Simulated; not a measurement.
# Sc4Sn8, LDA with spin-orbit coupling: a self-consistent calculation at fixed positions

Program: an electronic-structure code (development build), plane waves with its own PAW datasets. The cell matches entry 2003934 of the Crystallography Open Database, at 0.995 times its volume per atom.

## Input

Lengths are in Å, energies in eV and positions fractional. Keys for the starting density, mixing and convergence are left out.

```yaml
crystal:
  lattice:
    - [0.0, 4.225675, 0.0]
    - [4.225675, 0.0, 0.0]
    - [2.112837, 2.112837, -15.492644]
  atoms:
    - { symbol: Sc, position: [0.4516, 0.2016, 0.5968] }
    - { symbol: Sc, position: [0.2016, 0.4516, 0.0968] }
    - { symbol: Sc, position: [0.5484, 0.7984, 0.4032] }
    - { symbol: Sc, position: [0.7984, 0.5484, 0.9032] }
    - { symbol: Sn, position: [0.2832, 0.0332, 0.9336] }
    - { symbol: Sn, position: [0.0332, 0.2832, 0.4336] }
    - { symbol: Sn, position: [0.7168, 0.9668, 0.0664] }
    - { symbol: Sn, position: [0.9668, 0.7168, 0.5664] }
    - { symbol: Sn, position: [0.625, 0.375, 0.25] }
    - { symbol: Sn, position: [0.375, 0.625, 0.75] }
    - { symbol: Sn, position: [0.875, 0.125, 0.75] }
    - { symbol: Sn, position: [0.125, 0.875, 0.25] }
kpoints:
  mp_grid: { grid: [4, 4, 2], shift: [0.5, 0.5, 0.0] }
magnetization:
  noncollinear: true
  spin_orbit: true
scf:
  occupations: { method: fermi_dirac }
hamiltonian:
  pseudopotentials: { kind: paw_fr }
  xc: lda
basis:
  ecutwfc: 420
```

## Result

- Free energy: -55415.7334 eV per cell, -4617.9778 eV per atom (its zero depends on the PAW datasets)
- Energy extrapolated to zero smearing: -55415.6358 eV per cell
- Valence electrons: 156
- k-points at the start of the run: 12
- Spin: spinor wavefunctions, with every site's spin moment under 0.01 μB

Electrons near each atom are the smooth valence density's integral over a sphere (radii in Å: Sc 1.40, Sn 1.40). The spheres may overlap, only waves up to 11 Å⁻¹ are summed, and the values aren't ionic charges.

| Atom | Electrons |
|---|---|
| Sc 1 | 9.53 |
| Sc 2 | 9.53 |
| Sc 3 | 9.53 |
| Sc 4 | 9.53 |
| Sn 5 | 12.38 |
| Sn 6 | 12.38 |
| Sn 7 | 12.38 |
| Sn 8 | 12.38 |
| Sn 9 | 12.34 |
| Sn 10 | 12.34 |
| Sn 11 | 12.33 |
| Sn 12 | 12.33 |

Long-wave Fourier components of the smooth valence density, as its integral over the cell times exp(-iG·r), in electrons:

| h k l | d, Å | Re | Im |
|---|---|---|---|
| 0 0 2 | 7.746 | -2.89 | 0.00 |
| 0 1 0 | 4.187 | 5.44 | 0.00 |
| 0 1 1 | 4.187 | 5.44 | 0.00 |
| 1 0 0 | 4.187 | 5.44 | 0.00 |
| 1 0 1 | 4.187 | -5.44 | 0.00 |
| 0 1 2 | 3.911 | 6.22 | 0.00 |
| 0 1 -1 | 3.911 | 6.23 | 0.00 |
| 1 0 2 | 3.911 | 6.22 | 0.00 |
| 1 0 -1 | 3.911 | -6.23 | 0.00 |
| 0 0 4 | 3.873 | 12.3 | 0.00 |
| 0 1 3 | 3.491 | 6.80 | 0.00 |
| 0 1 -2 | 3.491 | 6.80 | 0.00 |
| 1 0 3 | 3.491 | -6.80 | 0.00 |
| 1 0 -2 | 3.491 | 6.80 | 0.00 |

This state isn't known to be the ground state.
